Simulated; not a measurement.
# U2Sn6, PBE +U: a self-consistent calculation at fixed positions

Program: an electronic-structure code (development build), plane waves with its own PAW datasets. The cell matches entry 1540808 of the Crystallography Open Database, at 1.029 times its volume per atom.

## Input

Lengths are in Å, energies in eV and positions fractional. Keys for the starting density, mixing and convergence are left out.

```yaml
crystal:
  lattice:
    - [4.65379158, 0.0, 0.0]
    - [0.0, 9.30758315, 0.0]
    - [0.0, 0.0, 4.65379158]
  atoms:
    - { symbol: U, position: [0.0, 0.0, 0.0], spin: 2.0 }
    - { symbol: U, position: [0.0, 0.5, 0.0], spin: 2.0 }
    - { symbol: Sn, position: [0.0, 0.25, 0.5], spin: 0.0 }
    - { symbol: Sn, position: [0.0, 0.75, 0.5], spin: 0.0 }
    - { symbol: Sn, position: [0.5, 0.0, 0.5], spin: 0.0 }
    - { symbol: Sn, position: [0.5, 0.5, 0.5], spin: 0.0 }
    - { symbol: Sn, position: [0.5, 0.25, 0.0], spin: 0.0 }
    - { symbol: Sn, position: [0.5, 0.75, 0.0], spin: 0.0 }
kpoints:
  mp_grid: { grid: [4, 2, 4], shift: [0.0, 0.5, 0.0] }
magnetization:
  spin_polarized: true
scf:
  occupations: { method: fermi_dirac, width: 0.0298 }
  lower_state_search: full
hamiltonian:
  pseudopotentials: { kind: paw }
  xc: pbe
  hubbard:
    projectors: all-electron-ortho-atomic
    sites: [{ species: U, l: f, u_eff: 6.53 }]
basis:
  ecutwfc: 420
```

## Result

- Free energy: -64323.7595 eV per cell, -8040.4699 eV per atom (its zero depends on the PAW datasets)
- Energy extrapolated to zero smearing: -64323.7519 eV per cell
- Valence electrons: 112
- k-points at the start of the run: 16 (the crystal's symmetry wasn't imposed)
- Spin: collinear
- Total spin moment of the cell: about -0.1 μB

Electrons near each atom are the smooth valence density's integral over a sphere (radii in Å: U 1.40, Sn 1.40). The spheres may overlap, only waves up to 11 Å⁻¹ are summed, and the values aren't ionic charges. The spin moments are the program's own, from other spheres that don't overlap.

| Atom | Electrons | Spin moment, μB |
|---|---|---|
| U 1 | 10.98 | -2.88 |
| U 2 | 10.98 | 2.87 |
| Sn 3 | 12.28 | -0.01 |
| Sn 4 | 12.28 | -0.01 |
| Sn 5 | 12.30 | 0.01 |
| Sn 6 | 12.30 | -0.02 |
| Sn 7 | 12.28 | 0.00 |
| Sn 8 | 12.28 | 0.00 |

Long-wave Fourier components of the smooth valence density, as the integral over the cell of the density times exp(-iG·r), in electrons:

| h k l | d, Å | Re | Im |
|---|---|---|---|
| 0 0 1 | 4.654 | -3.26 | 0.00 |
| 1 0 0 | 4.654 | -3.26 | 0.00 |
| 0 2 0 | 4.654 | -3.20 | 0.00 |
| 1 0 1 | 3.291 | -4.89 | 0.00 |
| 1 0 -1 | 3.291 | -4.88 | 0.00 |
| 0 2 1 | 3.291 | -4.95 | 0.00 |
| 0 2 -1 | 3.291 | -4.94 | 0.00 |
| 1 2 0 | 3.291 | -4.95 | 0.00 |
| 1 -2 0 | 3.291 | -4.95 | 0.00 |
| 1 2 1 | 2.687 | 53.2 | 0.00 |
| 1 2 -1 | 2.687 | 53.2 | 0.00 |
| 1 -2 1 | 2.687 | 53.2 | 0.00 |
| 1 -2 -1 | 2.687 | 53.2 | 0.00 |
| 0 0 2 | 2.327 | 44.4 | 0.00 |

This state isn't known to be the ground state. An open f shell has many self-consistent states, and a run often ends in a higher one.
